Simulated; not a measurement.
# Sn2Cs2Ca2, PBE: a self-consistent calculation at fixed positions

Program: an electronic-structure code (development build), plane waves with its own PAW datasets. The cell is a known structure type with other elements put in, at an estimated volume. It was generated, and needn't be a real material.

## Input

Lengths are in Å, energies in eV and positions fractional. Keys for the starting density, mixing and convergence are left out.

```yaml
crystal:
  lattice:
    - [5.235731, 0.0, 0.0]
    - [0.0, 5.235731, 0.0]
    - [0.0, 0.0, 8.756149]
  atoms:
    - { symbol: Sn, position: [0.25, 0.25, 0.7285] }
    - { symbol: Sn, position: [0.75, 0.75, 0.2715] }
    - { symbol: Cs, position: [0.75, 0.25, 0.5] }
    - { symbol: Cs, position: [0.25, 0.75, 0.5] }
    - { symbol: Ca, position: [0.25, 0.25, 0.1678] }
    - { symbol: Ca, position: [0.75, 0.75, 0.8322] }
kpoints:
  mp_grid: { grid: [4, 4, 2], shift: [0.0, 0.0, 0.5] }
magnetization:
  spin_polarized: false
scf:
  occupations: { method: fermi_dirac }
  lower_state_search: "off"
hamiltonian:
  pseudopotentials: { kind: paw }
  xc: pbe
basis:
  ecutwfc: 420
```

## Result

- Free energy: -27021.5233 eV per cell, -4503.5872 eV per atom (its zero depends on the PAW datasets)
- Energy extrapolated to zero smearing: -27021.4036 eV per cell
- Valence electrons: 66
- k-points at the start of the run: 6
- Spin: not polarised

Electrons near each atom are the smooth valence density's integral over a sphere (radii in Å: Sn 1.40, Cs 1.40, Ca 1.40). The spheres may overlap, only waves up to 11 Å⁻¹ are summed, and the values aren't ionic charges.

| Atom | Electrons |
|---|---|
| Sn 1 | 12.23 |
| Sn 2 | 12.23 |
| Cs 3 | 6.78 |
| Cs 4 | 6.78 |
| Ca 5 | 8.26 |
| Ca 6 | 8.26 |

Long-wave Fourier components of the smooth valence density, as its integral over the cell times exp(-iG·r), in electrons:

| h k l | d, Å | Re | Im |
|---|---|---|---|
| 0 0 1 | 8.756 | -10.0 | 0.00 |
| 0 1 1 | 4.494 | 8.92 | 0.00 |
| 0 1 -1 | 4.494 | -8.92 | 0.00 |
| 1 0 1 | 4.494 | 8.92 | 0.00 |
| 1 0 -1 | 4.494 | -8.92 | 0.00 |
| 0 0 2 | 4.378 | -17.5 | 0.00 |
| 1 1 0 | 3.702 | -23.4 | 0.00 |
| 1 -1 0 | 3.702 | 23.4 | 0.00 |
| 1 1 1 | 3.410 | -10.9 | 0.00 |
| 1 1 -1 | 3.410 | -10.9 | 0.00 |
| 1 -1 1 | 3.410 | 10.9 | 0.00 |
| 1 -1 -1 | 3.410 | 10.9 | 0.00 |
| 0 1 2 | 3.359 | -15.2 | 0.00 |
| 0 1 -2 | 3.359 | 15.2 | 0.00 |

This state isn't known to be the ground state.
